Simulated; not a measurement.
# H2O4Al2, PBE: a self-consistent calculation at fixed positions

Program: an electronic-structure code (development build), plane waves with its own PAW datasets. The cell is a known structure type with other elements put in, at an estimated volume. It was generated, and needn't be a real material.

## Input

Lengths are in Å, energies in eV and positions fractional. Keys for the starting density, mixing and convergence are left out.

```yaml
crystal:
  lattice:
    - [4.755159, 0.0, 0.0]
    - [0.0, 4.122343, 0.0]
    - [0.0, 0.0, 2.956154]
  atoms:
    - { symbol: H, position: [0.52, 0.213, 0.0] }
    - { symbol: H, position: [0.02, 0.787, 0.5] }
    - { symbol: O, position: [0.636, 0.018, 0.0] }
    - { symbol: O, position: [0.136, 0.982, 0.5] }
    - { symbol: O, position: [0.362, 0.478, 0.0] }
    - { symbol: O, position: [0.862, 0.522, 0.5] }
    - { symbol: Al, position: [0.0, 0.26438, 0.0] }
    - { symbol: Al, position: [0.5, 0.73562, 0.5] }
kpoints:
  mp_grid: { grid: [4, 5, 6], shift: [0.5, 0.5, 0.5] }
magnetization:
  spin_polarized: false
scf:
  occupations: { method: fermi_dirac }
  lower_state_search: "off"
hamiltonian:
  pseudopotentials: { kind: paw }
  xc: pbe
basis:
  ecutwfc: 420
```

## Result

- Free energy: -3383.9044 eV per cell, -422.9881 eV per atom (its zero depends on the PAW datasets)
- Energy extrapolated to zero smearing: -3383.9044 eV per cell
- Valence electrons: 32
- k-points at the start of the run: 18
- Spin: not polarised

Electrons near each atom are the smooth valence density's integral over a sphere (radii in Å: H 0.66, O 0.95, Al 1.40). The spheres may overlap, only waves up to 11 Å⁻¹ are summed, and the values aren't ionic charges.

| Atom | Electrons |
|---|---|
| H 1 | 1.17 |
| H 2 | 1.17 |
| O 3 | 6.00 |
| O 4 | 6.00 |
| O 5 | 5.88 |
| O 6 | 5.88 |
| Al 7 | 3.28 |
| Al 8 | 3.28 |

Long-wave Fourier components of the smooth valence density, as its integral over the cell times exp(-iG·r), in electrons:

| h k l | d, Å | Re | Im |
|---|---|---|---|
| 0 1 0 | 4.122 | 0.04 | 0.00 |
| 1 1 0 | 3.115 | -0.03 | 1.52 |
| 1 -1 0 | 3.115 | 0.03 | -1.52 |
| 1 0 1 | 2.511 | -11.0 | 0.00 |
| 1 0 -1 | 2.511 | -11.0 | 0.00 |
| 0 1 1 | 2.402 | 0.00 | -2.90 |
| 0 1 -1 | 2.402 | 0.00 | -2.90 |
| 2 0 0 | 2.378 | -1.31 | -0.23 |
| 1 1 1 | 2.144 | -0.27 | 10.2 |
| 1 1 -1 | 2.144 | -0.27 | 10.2 |
| 1 -1 1 | 2.144 | -0.27 | 10.2 |
| 1 -1 -1 | 2.144 | -0.27 | 10.2 |
| 0 2 0 | 2.061 | 11.9 | 0.00 |
| 2 1 0 | 2.060 | 0.31 | -12.6 |

This state isn't known to be the ground state.
